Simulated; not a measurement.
# N6FeC6Ag3, r2SCAN: a self-consistent calculation at fixed positions

Program: an electronic-structure code (development build), plane waves with its own PAW datasets. The cell is disordered. It was generated, and needn't be a real material.

## Input

Lengths are in Å, energies in eV and positions fractional. Keys for the starting density, mixing and convergence are left out.

```yaml
crystal:
  lattice:
    - [7.237985, 0.695277, 1.092923]
    - [-0.646443, 7.711168, 0.194499]
    - [1.346458, -0.443847, 6.001254]
  atoms:
    - { symbol: "N", position: [0.44471, 0.112057, 0.246504] }
    - { symbol: "N", position: [0.010946, 0.368746, 0.221059] }
    - { symbol: "N", position: [0.684631, 0.256044, 0.402816] }
    - { symbol: "N", position: [0.126262, 0.190189, 0.869005] }
    - { symbol: "N", position: [0.321078, 0.861718, 0.443299] }
    - { symbol: "N", position: [0.652335, 0.698936, 0.413705] }
    - { symbol: Fe, position: [0.994373, 0.085842, 0.497016] }
    - { symbol: C, position: [0.594333, 0.384639, 0.799614] }
    - { symbol: C, position: [0.714353, 0.461825, 0.116946] }
    - { symbol: C, position: [0.699437, 0.706053, 0.888596] }
    - { symbol: C, position: [0.936812, 0.616291, 0.501684] }
    - { symbol: C, position: [0.054371, 0.887595, 0.84845] }
    - { symbol: C, position: [0.788337, 0.107049, 0.018751] }
    - { symbol: Ag, position: [0.268175, 0.65748, 0.054176] }
    - { symbol: Ag, position: [0.510289, 0.008498, 0.756071] }
    - { symbol: Ag, position: [0.302264, 0.442597, 0.522572] }
kpoints:
  mp_grid: { grid: [3, 3, 3], shift: [0.5, 0.5, 0.0] }
magnetization:
  spin_polarized: false
scf:
  occupations: { method: gaussian, width: 0.039 }
  lower_state_search: "off"
hamiltonian:
  pseudopotentials: { kind: paw }
  xc: r2scan
basis:
  ecutwfc: 500
```

## Result

- Free energy: -31042.4865 eV per cell, -1940.1554 eV per atom (its zero depends on the PAW datasets)
- Energy extrapolated to zero smearing: -31042.4813 eV per cell
- Valence electrons: 127
- k-points at the start of the run: 14
- Spin: not polarised

Electrons near each atom are the smooth valence density's integral over a sphere (radii in Å: N 1.02, Fe 1.40, C 1.06, Ag 1.40). The spheres may overlap, only waves up to 11 Å⁻¹ are summed, and the values aren't ionic charges.

| Atom | Electrons |
|---|---|
| N 1 | 4.09 |
| N 2 | 4.10 |
| N 3 | 4.12 |
| N 4 | 4.13 |
| N 5 | 4.10 |
| N 6 | 4.08 |
| Fe 7 | 14.57 |
| C 8 | 2.85 |
| C 9 | 2.82 |
| C 10 | 2.85 |
| C 11 | 2.84 |
| C 12 | 2.87 |
| C 13 | 2.82 |
| Ag 14 | 17.67 |
| Ag 15 | 17.64 |
| Ag 16 | 17.65 |

Long-wave Fourier components of the smooth valence density, as the integral over the cell of the density times exp(-iG·r), in electrons:

| h k l | d, Å | Re | Im |
|---|---|---|---|
| 0 1 0 | 7.717 | 3.43 | -4.85 |
| 1 0 0 | 6.874 | -10.6 | -21.0 |
| 0 0 1 | 5.753 | -14.1 | 6.70 |
| 1 0 1 | 5.468 | -6.89 | -10.8 |
| 1 1 0 | 5.243 | 8.54 | 7.34 |
| 1 -1 0 | 5.030 | -8.63 | 21.2 |
| 0 1 -1 | 4.790 | -4.26 | -0.90 |
| 1 -1 1 | 4.546 | -21.7 | -3.26 |
| 0 1 1 | 4.453 | -1.21 | 34.0 |
| 1 1 1 | 4.382 | -0.69 | -15.5 |
| 0 2 0 | 3.859 | 17.2 | -17.4 |
| 1 0 -1 | 3.799 | -3.77 | 11.2 |
| 2 0 1 | 3.558 | -5.59 | 5.51 |
| 1 1 -1 | 3.511 | 6.29 | 11.2 |

This state isn't known to be the ground state. Spin polarisation was switched off, and a magnetic state may lie much lower.
